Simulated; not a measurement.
# Tl, r2SCAN: a self-consistent calculation at fixed positions

Program: an electronic-structure code (development build), plane waves with its own PAW datasets. The cell matches entry 2300517 of the Crystallography Open Database, at 0.980 times its volume per atom.

## Input

Lengths are in Å, energies in eV and positions fractional. Keys for the starting density, mixing and convergence are left out.

```yaml
crystal:
  lattice:
    - [0.0, 2.1501226, 2.1501226]
    - [2.1501226, 0.0, 2.1501226]
    - [2.1501226, 2.1501226, 0.0]
  atoms:
    - { symbol: Tl, position: [0.0, 0.0, 0.0] }
kpoints:
  mp_grid: { grid: [7, 7, 7], shift: [0.0, 0.0, 0.0] }
magnetization:
  spin_polarized: false
scf:
  occupations: { method: gaussian, width: 0.1301 }
  lower_state_search: "off"
hamiltonian:
  pseudopotentials: { kind: paw }
  xc: r2scan
basis:
  ecutwfc: 500
```

## Result

- Free energy: -11457.7337 eV per cell, -11457.7337 eV per atom (its zero depends on the PAW datasets)
- Energy extrapolated to zero smearing: -11457.7312 eV per cell
- Valence electrons: 13
- k-points at the start of the run: 20
- Spin: not polarised

Electrons near each atom are the smooth valence density's integral over a sphere (radii in Å: Tl 1.40). The spheres may overlap, only waves up to 11 Å⁻¹ are summed, and the values aren't ionic charges.

| Atom | Electrons |
|---|---|
| Tl 1 | 11.56 |

Long-wave Fourier components of the smooth valence density, as its integral over the cell times exp(-iG·r), in electrons:

| h k l | d, Å | Re | Im |
|---|---|---|---|
| 0 0 1 | 2.483 | 5.47 | 0.00 |
| 0 1 0 | 2.483 | 5.47 | 0.00 |
| 1 0 0 | 2.483 | 5.47 | 0.00 |
| 1 1 1 | 2.483 | 5.47 | 0.00 |
| 0 1 1 | 2.150 | 4.32 | 0.00 |
| 1 0 1 | 2.150 | 4.32 | 0.00 |
| 1 1 0 | 2.150 | 4.32 | 0.00 |
| 0 1 -1 | 1.520 | 1.99 | 0.00 |
| 1 0 -1 | 1.520 | 1.99 | 0.00 |
| 1 1 2 | 1.520 | 1.99 | 0.00 |
| 1 2 1 | 1.520 | 1.99 | 0.00 |
| 1 -1 0 | 1.520 | 1.99 | 0.00 |
| 2 1 1 | 1.520 | 1.99 | 0.00 |
| 0 1 2 | 1.297 | 1.19 | 0.00 |

This state isn't known to be the ground state.
